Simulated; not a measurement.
# Ca3Au3Bi3, a composed functional: a self-consistent calculation at fixed positions

Program: an electronic-structure code (development build), plane waves with its own PAW datasets. The cell is a slab in vacuum. It was generated, and needn't be a real material.

## Input

Lengths are in Å, energies in eV and positions fractional. Keys for the starting density, mixing and convergence are left out.

```yaml
crystal:
  lattice:
    - [4.730526, 0.0, 0.0]
    - [2.380797, 4.125414, 0.0]
    - [0.0, 0.0, 20.446894]
  atoms:
    - { symbol: Ca, position: [0.190367, 0.218857, 0.130325] }
    - { symbol: Ca, position: [0.537064, 0.555645, 0.295328] }
    - { symbol: Ca, position: [0.842205, 0.893258, 0.482303] }
    - { symbol: Au, position: [0.623327, 0.600084, 0.181503] }
    - { symbol: Au, position: [0.894272, 0.870045, 0.354028] }
    - { symbol: Au, position: [0.178862, 0.283191, 0.539922] }
    - { symbol: Bi, position: [0.434701, 0.548029, 0.018657] }
    - { symbol: Bi, position: [0.937691, 0.848015, 0.199642] }
    - { symbol: Bi, position: [0.289969, 0.087078, 0.40154] }
kpoints:
  mp_grid: { grid: [5, 4, 1], shift: [0.5, 0.0, 0.0] }
magnetization:
  spin_polarized: false
scf:
  occupations: { method: fermi_dirac }
  lower_state_search: "off"
hamiltonian:
  pseudopotentials: { kind: paw }
  xc: { exchange: slater, correlation: lda }
basis:
  ecutwfc: 420
```

## Result

- Free energy: -80169.4659 eV per cell, -8907.7184 eV per atom (its zero depends on the PAW datasets)
- Energy extrapolated to zero smearing: -80169.3793 eV per cell
- Valence electrons: 132
- k-points at the start of the run: 11
- Spin: not polarised

Electrons near each atom are the smooth valence density's integral over a sphere (radii in Å: Ca 1.40, Au 1.40, Bi 1.40). The spheres may overlap, only waves up to 11 Å⁻¹ are summed, and the values aren't ionic charges.

| Atom | Electrons |
|---|---|
| Ca 1 | 8.66 |
| Ca 2 | 8.78 |
| Ca 3 | 8.63 |
| Au 4 | 18.31 |
| Au 5 | 18.03 |
| Au 6 | 17.81 |
| Bi 7 | 12.70 |
| Bi 8 | 13.25 |
| Bi 9 | 13.07 |

Long-wave Fourier components of the smooth valence density, as the integral over the cell of the density times exp(-iG·r), in electrons:

| h k l | d, Å | Re | Im |
|---|---|---|---|
| 0 0 1 | 20.447 | -20.4 | -69.3 |
| 0 0 2 | 10.223 | 6.90 | -5.43 |
| 0 0 3 | 6.816 | -16.0 | -2.12 |
| 0 0 4 | 5.112 | -0.37 | 4.73 |
| 0 1 0 | 4.125 | 0.42 | 11.0 |
| 1 1 0 | 4.111 | -6.04 | 0.03 |
| 1 0 0 | 4.097 | 4.50 | -3.30 |
| 0 0 5 | 4.089 | 21.8 | 30.9 |
| 0 1 1 | 4.044 | -2.88 | 8.32 |
| 0 1 -1 | 4.044 | -48.1 | 14.2 |
| 1 1 1 | 4.030 | 24.8 | -16.6 |
| 1 1 -1 | 4.030 | 26.4 | -2.55 |
| 1 0 1 | 4.017 | -7.20 | 5.83 |
| 1 0 -1 | 4.017 | -35.9 | 6.55 |

This state isn't known to be the ground state.
